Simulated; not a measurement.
# La2Si4C4, a composed functional +U: a self-consistent calculation at fixed positions

Program: an electronic-structure code (development build), plane waves with its own PAW datasets. The cell is a known structure type with other elements put in, at an estimated volume. It was generated, and needn't be a real material.

## Input

Lengths are in Å, energies in eV and positions fractional. Keys for the starting density, mixing and convergence are left out.

```yaml
crystal:
  lattice:
    - [5.914649, 0.0, 0.0]
    - [0.0, 5.914649, 0.0]
    - [0.0, 0.0, 4.33438]
  atoms:
    - { symbol: La, position: [0.0, 0.0, 0.0] }
    - { symbol: La, position: [0.5, 0.5, 0.0] }
    - { symbol: Si, position: [0.3613, 0.8613, 0.5] }
    - { symbol: Si, position: [0.1387, 0.3613, 0.5] }
    - { symbol: Si, position: [0.6387, 0.1387, 0.5] }
    - { symbol: Si, position: [0.8613, 0.6387, 0.5] }
    - { symbol: C, position: [0.1601, 0.6601, 0.5] }
    - { symbol: C, position: [0.3399, 0.1601, 0.5] }
    - { symbol: C, position: [0.8399, 0.3399, 0.5] }
    - { symbol: C, position: [0.6601, 0.8399, 0.5] }
kpoints:
  mp_grid: { grid: [3, 3, 4], shift: [0.5, 0.5, 0.5] }
magnetization:
  spin_polarized: false
scf:
  occupations: { method: cold, width: 0.288 }
  lower_state_search: "off"
hamiltonian:
  pseudopotentials: { kind: paw }
  xc: { exchange: r2scan, correlation: pbe }
  hubbard:
    projectors: all-electron-ortho-atomic
    sites: [{ species: La, l: d, u_eff: 4.42 }]
basis:
  ecutwfc: 500
```

## Result

- Free energy: -16082.6339 eV per cell, -1608.2634 eV per atom (its zero depends on the PAW datasets)
- Energy extrapolated to zero smearing: -16082.6200 eV per cell
- Valence electrons: 54
- k-points at the start of the run: 6
- Spin: not polarised

Electrons near each atom are the smooth valence density's integral over a sphere (radii in Å: La 1.40, Si 1.40, C 1.06). The spheres may overlap, only waves up to 11 Å⁻¹ are summed, and the values aren't ionic charges.

| Atom | Electrons |
|---|---|
| La 1 | 8.22 |
| La 2 | 8.22 |
| Si 3 | 5.13 |
| Si 4 | 5.13 |
| Si 5 | 5.13 |
| Si 6 | 5.13 |
| C 7 | 4.39 |
| C 8 | 4.39 |
| C 9 | 4.39 |
| C 10 | 4.39 |

Eigenvalues of the Hubbard occupation matrices (for one spin):

- La 1 5d: 0.08 0.12 0.12 0.24 0.37
- La 2 5d: 0.08 0.12 0.12 0.24 0.37

Long-wave Fourier components of the smooth valence density, as its integral over the cell times exp(-iG·r), in electrons:

| h k l | d, Å | Re | Im |
|---|---|---|---|
| 0 0 1 | 4.334 | -8.29 | 0.00 |
| 1 1 0 | 4.182 | 5.11 | 0.00 |
| 1 -1 0 | 4.182 | 5.11 | 0.00 |
| 1 1 1 | 3.010 | 12.6 | 0.00 |
| 1 1 -1 | 3.010 | 12.6 | 0.00 |
| 1 -1 1 | 3.010 | 12.6 | 0.00 |
| 1 -1 -1 | 3.010 | 12.6 | 0.00 |
| 0 2 0 | 2.957 | 2.64 | 0.00 |
| 2 0 0 | 2.957 | 2.64 | 0.00 |
| 1 2 0 | 2.645 | -4.36 | 0.00 |
| 1 -2 0 | 2.645 | 4.36 | 0.00 |
| 2 1 0 | 2.645 | 4.36 | 0.00 |
| 2 -1 0 | 2.645 | -4.36 | 0.00 |
| 0 2 1 | 2.443 | 8.99 | 0.00 |

This state isn't known to be the ground state.
